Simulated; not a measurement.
# Ta2Se8, a composed functional: a self-consistent calculation at fixed positions

Program: an electronic-structure code (development build), plane waves with its own PAW datasets. The cell is a known structure type with other elements put in, then strained and with its atoms displaced. It was generated, and needn't be a real material.

## Input

Lengths are in Å, energies in eV and positions fractional. Keys for the starting density, mixing and convergence are left out.

```yaml
crystal:
  lattice:
    - [5.87822, -0.012714, 0.118473]
    - [-0.012714, 6.161648, -0.104685]
    - [0.123838, -0.109426, 6.099236]
  atoms:
    - { symbol: Ta, position: [0.014975, 0.026482, 0.232328] }
    - { symbol: Ta, position: [0.015675, 0.017503, 0.714041] }
    - { symbol: Se, position: [0.14914, 0.324634, 0.989709] }
    - { symbol: Se, position: [0.697119, 0.167144, 0.016973] }
    - { symbol: Se, position: [0.835613, 0.680386, 0.039317] }
    - { symbol: Se, position: [0.309742, 0.860243, 0.007414] }
    - { symbol: Se, position: [0.837402, 0.295662, 0.510122] }
    - { symbol: Se, position: [0.323109, 0.143521, 0.501173] }
    - { symbol: Se, position: [0.135035, 0.683267, 0.5101] }
    - { symbol: Se, position: [0.649896, 0.868415, 0.522476] }
kpoints:
  mp_grid: { grid: [3, 3, 3], shift: [0.0, 0.5, 0.0] }
magnetization:
  spin_polarized: false
scf:
  occupations: { method: fermi_dirac, width: 0.0735 }
  lower_state_search: "off"
hamiltonian:
  pseudopotentials: { kind: paw }
  xc:
    exchange: { pbe: { weight: 1.0, kappa: 0.52, mu: 0.2442 } }
    correlation: pbe
basis:
  ecutwfc: 420
```

## Result

- Free energy: -63700.6911 eV per cell, -6370.0691 eV per atom (its zero depends on the PAW datasets)
- Energy extrapolated to zero smearing: -63700.6503 eV per cell
- Valence electrons: 154
- k-points at the start of the run: 14
- Spin: not polarised

Electrons near each atom are the smooth valence density's integral over a sphere (radii in Å: Ta 1.40, Se 1.40). The spheres may overlap, only waves up to 11 Å⁻¹ are summed, and the values aren't ionic charges.

| Atom | Electrons |
|---|---|
| Ta 1 | 11.59 |
| Ta 2 | 11.63 |
| Se 3 | 15.05 |
| Se 4 | 15.01 |
| Se 5 | 14.84 |
| Se 6 | 15.06 |
| Se 7 | 15.16 |
| Se 8 | 15.27 |
| Se 9 | 15.00 |
| Se 10 | 14.94 |

Long-wave Fourier components of the smooth valence density, as its integral over the cell times exp(-iG·r), in electrons:

| h k l | d, Å | Re | Im |
|---|---|---|---|
| 0 1 0 | 6.159 | 33.8 | -5.52 |
| 0 0 1 | 6.093 | -1.58 | -1.04 |
| 1 0 0 | 5.875 | 29.1 | -0.88 |
| 0 1 -1 | 4.409 | -6.49 | -0.51 |
| 1 0 1 | 4.317 | 4.75 | -0.21 |
| 0 1 1 | 4.258 | -4.13 | 0.54 |
| 1 -1 0 | 4.258 | -10.6 | 0.47 |
| 1 1 0 | 4.244 | -4.76 | -5.65 |
| 1 0 -1 | 4.146 | -0.60 | 1.30 |
| 1 -1 1 | 3.581 | -0.68 | -1.46 |
| 1 1 1 | 3.491 | 0.01 | -2.94 |
| 1 1 -1 | 3.474 | -0.35 | -3.04 |
| 1 -1 -1 | 3.406 | 7.40 | 0.02 |
| 0 2 0 | 3.079 | -28.4 | -3.98 |

This state isn't known to be the ground state.
